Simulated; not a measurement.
# Si2UCu2, PBE: a self-consistent calculation at fixed positions

Program: an electronic-structure code (development build), plane waves with its own PAW datasets. The cell matches entry 1534211 of the Crystallography Open Database, at 1.033 times its volume per atom.

## Input

Lengths are in Å, energies in eV and positions fractional. Keys for the starting density, mixing and convergence are left out.

```yaml
crystal:
  lattice:
    - [-2.01206854, 2.01206854, 5.02334821]
    - [2.01206854, -2.01206854, 5.02334821]
    - [2.01206854, 2.01206854, -5.02334821]
  atoms:
    - { symbol: Si, position: [0.382, 0.382, 0.0] }
    - { symbol: Si, position: [0.618, 0.618, 0.0] }
    - { symbol: U, position: [0.0, 0.0, 0.0] }
    - { symbol: Cu, position: [0.75, 0.25, 0.5] }
    - { symbol: Cu, position: [0.25, 0.75, 0.5] }
kpoints:
  mp_grid: { grid: [5, 5, 6], shift: [0.5, 0.5, 0.0] }
magnetization:
  spin_polarized: true
scf:
  occupations: { method: fermi_dirac }
hamiltonian:
  pseudopotentials: { kind: paw }
  xc: pbe
basis:
  ecutwfc: 420
```

## Result

- Free energy: -28614.1569 eV per cell, -5722.8314 eV per atom (its zero depends on the PAW datasets)
- Energy extrapolated to zero smearing: -28614.0414 eV per cell
- Valence electrons: 60
- k-points at the start of the run: 48
- Spin: collinear
- Total spin moment of the cell: about 2.4 μB

Electrons near each atom are the smooth valence density's integral over a sphere (radii in Å: Si 1.40, U 1.40, Cu 1.40). The spheres may overlap, only waves up to 11 Å⁻¹ are summed, and the values aren't ionic charges. The spin moments are the program's own, from other spheres that don't overlap.

| Atom | Electrons | Spin moment, μB |
|---|---|---|
| Si 1 | 3.65 | -0.01 |
| Si 2 | 3.65 | -0.01 |
| U 3 | 10.85 | 2.09 |
| Cu 4 | 18.76 | 0.01 |
| Cu 5 | 18.76 | 0.01 |

Long-wave Fourier components of the smooth valence density, as the integral over the cell of the density times exp(-iG·r), in electrons:

| h k l | d, Å | Re | Im |
|---|---|---|---|
| 1 1 -1 | 5.023 | -24.0 | 0.00 |
| 0 1 0 | 3.736 | 4.77 | 0.00 |
| 0 1 -1 | 3.736 | 4.77 | 0.00 |
| 1 0 0 | 3.736 | 4.77 | 0.00 |
| 1 0 -1 | 3.736 | 4.77 | 0.00 |
| 0 0 1 | 2.845 | -21.7 | 0.00 |
| 1 -1 0 | 2.845 | -21.7 | 0.00 |
| 1 2 -2 | 2.574 | 4.83 | 0.00 |
| 1 2 -1 | 2.574 | 4.83 | 0.00 |
| 2 1 -1 | 2.574 | 4.83 | 0.00 |
| 2 1 -2 | 2.574 | 4.83 | 0.00 |
| 2 2 -2 | 2.512 | 29.2 | 0.00 |
| 0 2 -1 | 2.476 | 30.1 | 0.00 |
| 1 1 0 | 2.476 | 30.1 | 0.00 |

This state isn't known to be the ground state. An open f shell has many self-consistent states, and a run often ends in a higher one.
